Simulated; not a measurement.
# Se12Tl12B4, a composed functional: a self-consistent calculation at fixed positions

Program: an electronic-structure code (development build), plane waves with its own PAW datasets. The cell is a slab in vacuum. It was generated, and needn't be a real material.

## Input

Lengths are in Å, energies in eV and positions fractional. Keys for the starting density, mixing and convergence are left out.

```yaml
crystal:
  lattice:
    - [6.725199, 0.0, 0.0]
    - [1.010175, -11.28223, 0.0]
    - [0.0, 0.0, 25.09350123]
  atoms:
    - { symbol: Se, position: [0.427598, 0.163943, 0.39324836] }
    - { symbol: Se, position: [0.352731, 0.935977, 0.58327939] }
    - { symbol: Se, position: [0.499832, 0.627428, 0.41885276] }
    - { symbol: Se, position: [0.446883, 0.415697, 0.60802654] }
    - { symbol: Se, position: [0.1003, 0.905561, 0.4691764] }
    - { symbol: Se, position: [0.040156, 0.686829, 0.65803822] }
    - { symbol: Se, position: [0.779654, 0.399965, 0.46776201] }
    - { symbol: Se, position: [0.701953, 0.184154, 0.65886758] }
    - { symbol: Se, position: [0.82101, 0.882342, 0.34107494] }
    - { symbol: Se, position: [0.747134, 0.662055, 0.53138496] }
    - { symbol: Se, position: [0.152613, 0.383988, 0.34367883] }
    - { symbol: Se, position: [0.074497, 0.165344, 0.53282387] }
    - { symbol: Tl, position: [0.257429, 0.386857, 0.45879633] }
    - { symbol: Tl, position: [0.187813, 0.174911, 0.6495223] }
    - { symbol: Tl, position: [0.606295, 0.881095, 0.46975298] }
    - { symbol: Tl, position: [0.536105, 0.658494, 0.65167643] }
    - { symbol: Tl, position: [0.653706, 0.402465, 0.3550286] }
    - { symbol: Tl, position: [0.576291, 0.179534, 0.53930739] }
    - { symbol: Tl, position: [0.315011, 0.905567, 0.34136661] }
    - { symbol: Tl, position: [0.246585, 0.690151, 0.53262266] }
    - { symbol: Tl, position: [0.935757, 0.125433, 0.41575091] }
    - { symbol: Tl, position: [0.867387, 0.9161, 0.60548689] }
    - { symbol: Tl, position: [0.981623, 0.654235, 0.39664948] }
    - { symbol: Tl, position: [0.905687, 0.441504, 0.58294461] }
    - { symbol: B, position: [0.241202, 0.215535, 0.33873312] }
    - { symbol: B, position: [0.177762, 0.004158, 0.53130465] }
    - { symbol: B, position: [0.675765, 0.560447, 0.47043946] }
    - { symbol: B, position: [0.609482, 0.351139, 0.66126688] }
kpoints:
  mp_grid: { grid: [3, 2, 1], shift: [0.5, 0.0, 0.0] }
magnetization:
  spin_polarized: false
scf:
  occupations: { method: methfessel_paxton, width: 0.0191 }
  lower_state_search: "off"
hamiltonian:
  pseudopotentials: { kind: paw }
  xc:
    exchange: { pbe: { weight: 1.0, kappa: 0.49, mu: 0.1851 } }
    correlation: pbe
efield:
  axis: 3
  dipole_correction: true
basis:
  ecutwfc: 420
```

## Result

- Free energy: -202447.3031 eV per cell, -7230.2608 eV per atom (its zero depends on the PAW datasets)
- Energy extrapolated to zero smearing: -202447.3032 eV per cell
- Valence electrons: 360
- k-points at the start of the run: 4
- Spin: not polarised

Electrons near each atom are the smooth valence density's integral over a sphere (radii in Å: Se 1.40, Tl 1.40, B 1.15). The spheres may overlap, only waves up to 11 Å⁻¹ are summed, and the values aren't ionic charges.

| Atom | Electrons |
|---|---|
| Se 1 | 15.08 |
| Se 2 | 15.17 |
| Se 3 | 15.19 |
| Se 4 | 15.16 |
| Se 5 | 15.07 |
| Se 6 | 14.74 |
| Se 7 | 15.19 |
| Se 8 | 15.05 |
| Se 9 | 14.74 |
| Se 10 | 15.09 |
| Se 11 | 15.05 |
| Se 12 | 15.18 |
| Tl 13 | 11.17 |
| Tl 14 | 11.15 |
| Tl 15 | 11.17 |
| Tl 16 | 11.13 |
| Tl 17 | 11.17 |
| Tl 18 | 11.15 |
| Tl 19 | 11.09 |
| Tl 20 | 11.17 |
| Tl 21 | 11.16 |
| Tl 22 | 11.15 |
| Tl 23 | 11.15 |
| Tl 24 | 11.19 |
| B 25 | 2.70 |
| B 26 | 3.15 |
| B 27 | 3.20 |
| B 28 | 2.83 |

Long-wave Fourier components of the smooth valence density, as the integral over the cell of the density times exp(-iG·r), in electrons:

| h k l | d, Å | Re | Im |
|---|---|---|---|
| 0 0 1 | 25.093 | -281 | 0.50 |
| 0 0 2 | 12.547 | 105 | -0.66 |
| 0 1 0 | 11.282 | -2.24 | -5.20 |
| 0 1 1 | 10.290 | 1.50 | 0.77 |
| 0 1 -1 | 10.290 | 2.37 | 3.80 |
| 0 1 2 | 8.389 | 0.89 | 2.47 |
| 0 1 -2 | 8.389 | -1.89 | 6.52 |
| 0 0 3 | 8.364 | 40.7 | 0.23 |
| 0 1 3 | 6.719 | -4.39 | -1.13 |
| 0 1 -3 | 6.719 | -0.50 | -20.1 |
| 1 0 0 | 6.698 | 1.79 | 2.72 |
| 1 0 1 | 6.472 | -7.06 | -5.63 |
| 1 0 -1 | 6.472 | 5.03 | 0.72 |
| 0 0 4 | 6.273 | -75.6 | 0.65 |

This state isn't known to be the ground state.
